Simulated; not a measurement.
# Sn2Zr2F12H, revPBE: a self-consistent calculation at fixed positions

Program: an electronic-structure code (development build), plane waves with its own PAW datasets. The cell is a crystal's, with a point defect. It was generated, and needn't be a real material.

## Input

Lengths are in Å, energies in eV and positions fractional. Keys for the starting density, mixing and convergence are left out.

```yaml
crystal:
  lattice:
    - [6.617192, 0.005651, -0.01984]
    - [0.004488, 5.202719, 0.053961]
    - [-2.892321, 0.063081, 6.375091]
  atoms:
    - { symbol: Sn, position: [0.769069, 0.020256, 0.237426] }
    - { symbol: Sn, position: [0.21242, 0.950694, 0.748123] }
    - { symbol: Zr, position: [0.76446, 0.473855, 0.759733] }
    - { symbol: Zr, position: [0.223295, 0.516076, 0.265083] }
    - { symbol: F, position: [0.686645, 0.227678, 0.912763] }
    - { symbol: F, position: [0.836345, 0.204885, 0.564645] }
    - { symbol: F, position: [0.327642, 0.811578, 0.105308] }
    - { symbol: F, position: [0.214802, 0.811103, 0.43773] }
    - { symbol: F, position: [0.908945, 0.738851, 0.031951] }
    - { symbol: F, position: [0.598202, 0.669188, 0.437116] }
    - { symbol: F, position: [0.078239, 0.290971, 0.935277] }
    - { symbol: F, position: [0.418625, 0.302646, 0.510629] }
    - { symbol: F, position: [0.548977, 0.680725, 0.82437] }
    - { symbol: F, position: [0.94808, 0.68205, 0.666537] }
    - { symbol: F, position: [0.495947, 0.316806, 0.185478] }
    - { symbol: F, position: [0.012458, 0.338865, 0.2853] }
    - { symbol: H, position: [0.237098, 0.470611, 0.776931] }
kpoints:
  mp_grid: { grid: [3, 4, 3], shift: [0.5, 0.5, 0.0] }
magnetization:
  spin_polarized: false
scf:
  occupations: { method: gaussian, width: 0.2025 }
  lower_state_search: "off"
hamiltonian:
  pseudopotentials: { kind: paw }
  xc: revpbe
basis:
  ecutwfc: 420
```

## Result

- Free energy: -30182.3182 eV per cell, -1775.4305 eV per atom (its zero depends on the PAW datasets)
- Energy extrapolated to zero smearing: -30182.3106 eV per cell
- Valence electrons: 137
- k-points at the start of the run: 18
- Spin: not polarised

Electrons near each atom are the smooth valence density's integral over a sphere (radii in Å: Sn 1.40, Zr 1.40, F 0.96, H 0.66). The spheres may overlap, only waves up to 11 Å⁻¹ are summed, and the values aren't ionic charges.

| Atom | Electrons |
|---|---|
| Sn 1 | 11.94 |
| Sn 2 | 11.95 |
| Zr 3 | 10.60 |
| Zr 4 | 10.80 |
| F 5 | 6.82 |
| F 6 | 6.73 |
| F 7 | 6.71 |
| F 8 | 6.76 |
| F 9 | 6.74 |
| F 10 | 6.72 |
| F 11 | 6.73 |
| F 12 | 6.76 |
| F 13 | 6.75 |
| F 14 | 6.82 |
| F 15 | 6.69 |
| F 16 | 6.92 |
| H 17 | 0.47 |

Long-wave Fourier components of the smooth valence density, as its integral over the cell times exp(-iG·r), in electrons:

| h k l | d, Å | Re | Im |
|---|---|---|---|
| 0 0 1 | 6.365 | -0.06 | -1.34 |
| 1 0 0 | 6.018 | 5.68 | 3.45 |
| 1 0 -1 | 5.719 | 9.35 | -0.71 |
| 0 1 0 | 5.202 | -8.10 | 0.81 |
| 0 1 1 | 4.069 | -2.45 | -1.62 |
| 0 1 -1 | 3.988 | 7.10 | 0.02 |
| 1 1 0 | 3.955 | 14.1 | -2.83 |
| 1 -1 0 | 3.916 | -7.68 | -1.76 |
| 1 -1 -1 | 3.865 | -32.7 | -0.48 |
| 1 1 -1 | 3.831 | -33.6 | -1.65 |
| 1 0 1 | 3.676 | -3.54 | 7.18 |
| 1 0 -2 | 3.473 | -4.99 | 4.23 |
| 2 0 -1 | 3.302 | -2.64 | -1.79 |
| 0 0 2 | 3.183 | -14.2 | 3.16 |

This state isn't known to be the ground state.
